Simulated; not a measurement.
# YbBi2BrO4, r2SCAN +U: a self-consistent calculation at fixed positions

Program: an electronic-structure code (development build), plane waves with its own PAW datasets. The cell is a known structure type with other elements put in, at an estimated volume. It was generated, and needn't be a real material.

## Input

Lengths are in Å, energies in eV and positions fractional. Keys for the starting density, mixing and convergence are left out.

```yaml
crystal:
  lattice:
    - [3.8935634, 0.0, 0.0]
    - [0.0, 3.8935634, 0.0]
    - [0.0, 0.0, 9.23415181]
  atoms:
    - { symbol: Yb, position: [0.0, 0.0, 0.0] }
    - { symbol: Bi, position: [0.5, 0.5, 0.7282] }
    - { symbol: Bi, position: [0.5, 0.5, 0.2718] }
    - { symbol: Br, position: [0.0, 0.0, 0.5] }
    - { symbol: O, position: [0.5, 0.0, 0.853] }
    - { symbol: O, position: [0.0, 0.5, 0.853] }
    - { symbol: O, position: [0.5, 0.0, 0.147] }
    - { symbol: O, position: [0.0, 0.5, 0.147] }
kpoints:
  mp_grid: { grid: [5, 5, 2], shift: [0.0, 0.0, 0.0] }
magnetization:
  spin_polarized: false
scf:
  occupations: { method: gaussian, width: 0.2044 }
hamiltonian:
  pseudopotentials: { kind: paw }
  xc: r2scan
  hubbard:
    projectors: all-electron-ortho-atomic
    sites: [{ species: Yb, l: f, u_eff: 2.06 }]
basis:
  ecutwfc: 500
```

## Result

- Free energy: -43699.8988 eV per cell, -5462.4873 eV per atom (its zero depends on the PAW datasets)
- Energy extrapolated to zero smearing: -43699.8519 eV per cell
- Valence electrons: 85
- k-points at the start of the run: 12
- Spin: not polarised

Electrons near each atom are the smooth valence density's integral over a sphere (radii in Å: Yb 1.40, Bi 1.40, Br 1.40, O 0.95). The spheres may overlap, only waves up to 11 Å⁻¹ are summed, and the values aren't ionic charges.

| Atom | Electrons |
|---|---|
| Yb 1 | 21.99 |
| Bi 2 | 12.66 |
| Bi 3 | 12.66 |
| Br 4 | 6.10 |
| O 5 | 5.70 |
| O 6 | 5.70 |
| O 7 | 5.70 |
| O 8 | 5.70 |

Eigenvalues of the Hubbard occupation matrices (for one spin):

- Yb 1 4f: 0.63 1.00 1.00 1.00 1.00 1.00 1.00

Long-wave Fourier components of the smooth valence density, as its integral over the cell times exp(-iG·r), in electrons:

| h k l | d, Å | Re | Im |
|---|---|---|---|
| 0 0 1 | 9.234 | 26.7 | 0.00 |
| 0 0 2 | 4.617 | -2.17 | 0.00 |
| 0 1 0 | 3.894 | 3.32 | 0.00 |
| 1 0 0 | 3.894 | 3.32 | 0.00 |
| 0 1 1 | 3.588 | 16.8 | 0.00 |
| 0 1 -1 | 3.588 | 16.8 | 0.00 |
| 1 0 1 | 3.588 | 16.8 | 0.00 |
| 1 0 -1 | 3.588 | 16.8 | 0.00 |
| 0 0 3 | 3.078 | 2.87 | 0.00 |
| 0 1 2 | 2.977 | 34.1 | 0.00 |
| 0 1 -2 | 2.977 | 34.1 | 0.00 |
| 1 0 2 | 2.977 | 34.1 | 0.00 |
| 1 0 -2 | 2.977 | 34.1 | 0.00 |
| 1 1 0 | 2.753 | 15.0 | 0.00 |

This state isn't known to be the ground state.
